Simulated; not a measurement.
# Lu2Ga2Au2, HSE06: a self-consistent calculation at fixed positions

Program: an electronic-structure code (development build), plane waves with its own PAW datasets. The cell is a known structure type with other elements put in, then strained and with its atoms displaced. It was generated, and needn't be a real material.

## Input

Lengths are in Å, energies in eV and positions fractional. Keys for the starting density, mixing and convergence are left out.

```yaml
crystal:
  lattice:
    - [2.12383, 3.689086, 0.002564]
    - [-2.121823, 3.687927, -0.003526]
    - [0.010207, -0.000931, 7.138817]
  atoms:
    - { symbol: Lu, position: [0.952498, 0.993853, 0.009832] }
    - { symbol: Lu, position: [0.982163, 0.005981, 0.51647] }
    - { symbol: Ga, position: [0.285475, 0.391481, 0.318712] }
    - { symbol: Ga, position: [0.328103, 0.368234, 0.728395] }
    - { symbol: Au, position: [0.656188, 0.729174, 0.212565] }
    - { symbol: Au, position: [0.635609, 0.707878, 0.782345] }
kpoints:
  mp_grid: { grid: [3, 3, 2], shift: [0, 0, 0] }
magnetization:
  spin_polarized: false
scf:
  occupations: { method: fermi_dirac, width: 0.0981 }
hamiltonian:
  pseudopotentials: { kind: paw }
  xc: hse06
basis:
  ecutwfc: 420
```

## Result

The hybrid ran on the mesh above. Its free energy and density were then corrected to a 5×5×3 mesh, by adding the change that a PBE run showed between the two meshes.

- Free energy: -63339.3080 eV per cell, -10556.5513 eV per atom (its zero depends on the PAW datasets)
- Valence electrons: 114
- k-points at the start of the run: 10
- Spin: not polarised

Electrons near each atom are the smooth valence density's integral over a sphere (radii in Å: Lu 1.40, Ga 1.40, Au 1.40). The spheres may overlap, only waves up to 11 Å⁻¹ are summed, and the values aren't ionic charges.

| Atom | Electrons |
|---|---|
| Lu 1 | 23.01 |
| Lu 2 | 22.92 |
| Ga 3 | 12.42 |
| Ga 4 | 12.53 |
| Au 5 | 18.20 |
| Au 6 | 18.23 |

Long-wave Fourier components of the smooth valence density, as its integral over the cell times exp(-iG·r), in electrons:

| h k l | d, Å | Re | Im |
|---|---|---|---|
| 0 0 1 | 7.139 | 0.93 | 2.08 |
| 1 1 0 | 3.688 | 11.3 | 5.93 |
| 1 0 0 | 3.681 | 13.6 | 10.7 |
| 0 1 0 | 3.679 | 18.1 | 13.1 |
| 0 0 2 | 3.569 | -3.24 | -2.10 |
| 1 1 -1 | 3.277 | -3.60 | -8.21 |
| 1 1 1 | 3.277 | -1.02 | -0.39 |
| 1 0 1 | 3.275 | -1.50 | 9.62 |
| 0 1 -1 | 3.274 | 1.20 | 10.8 |
| 1 0 -1 | 3.268 | -3.31 | 15.8 |
| 0 1 1 | 3.267 | 4.91 | 9.64 |
| 1 0 2 | 2.565 | 51.6 | -1.16 |
| 1 1 -2 | 2.565 | 48.8 | 13.1 |
| 0 1 -2 | 2.565 | 40.7 | 0.58 |

This state isn't known to be the ground state.
